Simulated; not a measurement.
# Eu2O4V, a composed functional: a self-consistent calculation at fixed positions

Program: an electronic-structure code (development build), plane waves with its own PAW datasets. The cell is a slab in vacuum. It was generated, and needn't be a real material.

## Input

Lengths are in Å, energies in eV and positions fractional. Keys for the starting density, mixing and convergence are left out.

```yaml
crystal:
  lattice:
    - [3.919004, 0.0, 0.0]
    - [1.901118, -6.410296, 0.0]
    - [0.0, 0.0, 20.0225297]
  atoms:
    - { symbol: Eu, position: [0.368321, 0.288904, 0.42452178] }
    - { symbol: Eu, position: [0.648533, 0.745893, 0.46974573] }
    - { symbol: O, position: [0.398716, 0.168275, 0.53704248] }
    - { symbol: O, position: [0.027079, 0.064674, 0.455767] }
    - { symbol: V, position: [0.905982, 0.107362, 0.54144402] }
    - { symbol: O, position: [0.056507, 0.853631, 0.57547822] }
    - { symbol: O, position: [0.858004, 0.412032, 0.50961264] }
kpoints:
  mp_grid: { grid: [5, 3, 1], shift: [0.0, 0.0, 0.0] }
magnetization:
  spin_polarized: false
scf:
  occupations: { method: fermi_dirac, width: 0.0201 }
  lower_state_search: "off"
hamiltonian:
  pseudopotentials: { kind: paw }
  xc: { exchange: { slater: 0.34, b88: 0.66 }, correlation: pbe }
efield:
  axis: 3
  dipole_correction: true
  amplitude: -0.176
basis:
  ecutwfc: 420
```

## Result

- Free energy: -22509.6995 eV per cell, -3215.6714 eV per atom (its zero depends on the PAW datasets)
- Energy extrapolated to zero smearing: -22509.6186 eV per cell
- Valence electrons: 71
- k-points at the start of the run: 8
- Spin: not polarised

Electrons near each atom are the smooth valence density's integral over a sphere (radii in Å: Eu 1.40, O 0.95, V 1.40). The spheres may overlap, only waves up to 11 Å⁻¹ are summed, and the values aren't ionic charges.

| Atom | Electrons |
|---|---|
| Eu 1 | 14.77 |
| Eu 2 | 14.69 |
| O 3 | 5.61 |
| O 4 | 5.67 |
| V 5 | 13.41 |
| O 6 | 5.53 |
| O 7 | 5.55 |

Long-wave Fourier components of the smooth valence density, as its integral over the cell times exp(-iG·r), in electrons:

| h k l | d, Å | Re | Im |
|---|---|---|---|
| 0 0 1 | 20.023 | -66.5 | -4.53 |
| 0 0 2 | 10.011 | 54.2 | 7.52 |
| 0 0 3 | 6.674 | -37.5 | -8.21 |
| 0 1 0 | 6.410 | 11.5 | -12.2 |
| 0 1 1 | 6.105 | -14.0 | 15.4 |
| 0 1 -1 | 6.105 | -7.71 | 6.52 |
| 0 1 2 | 5.399 | 13.7 | -15.4 |
| 0 1 -2 | 5.399 | 4.50 | 0.16 |
| 0 0 4 | 5.006 | 20.1 | 6.79 |
| 0 1 3 | 4.623 | -9.58 | 12.4 |
| 0 1 -3 | 4.623 | -3.08 | -6.25 |
| 0 0 5 | 4.005 | -5.13 | -4.05 |
| 0 1 4 | 3.945 | 2.04 | -7.58 |
| 0 1 -4 | 3.945 | 3.82 | 10.5 |

This state isn't known to be the ground state.
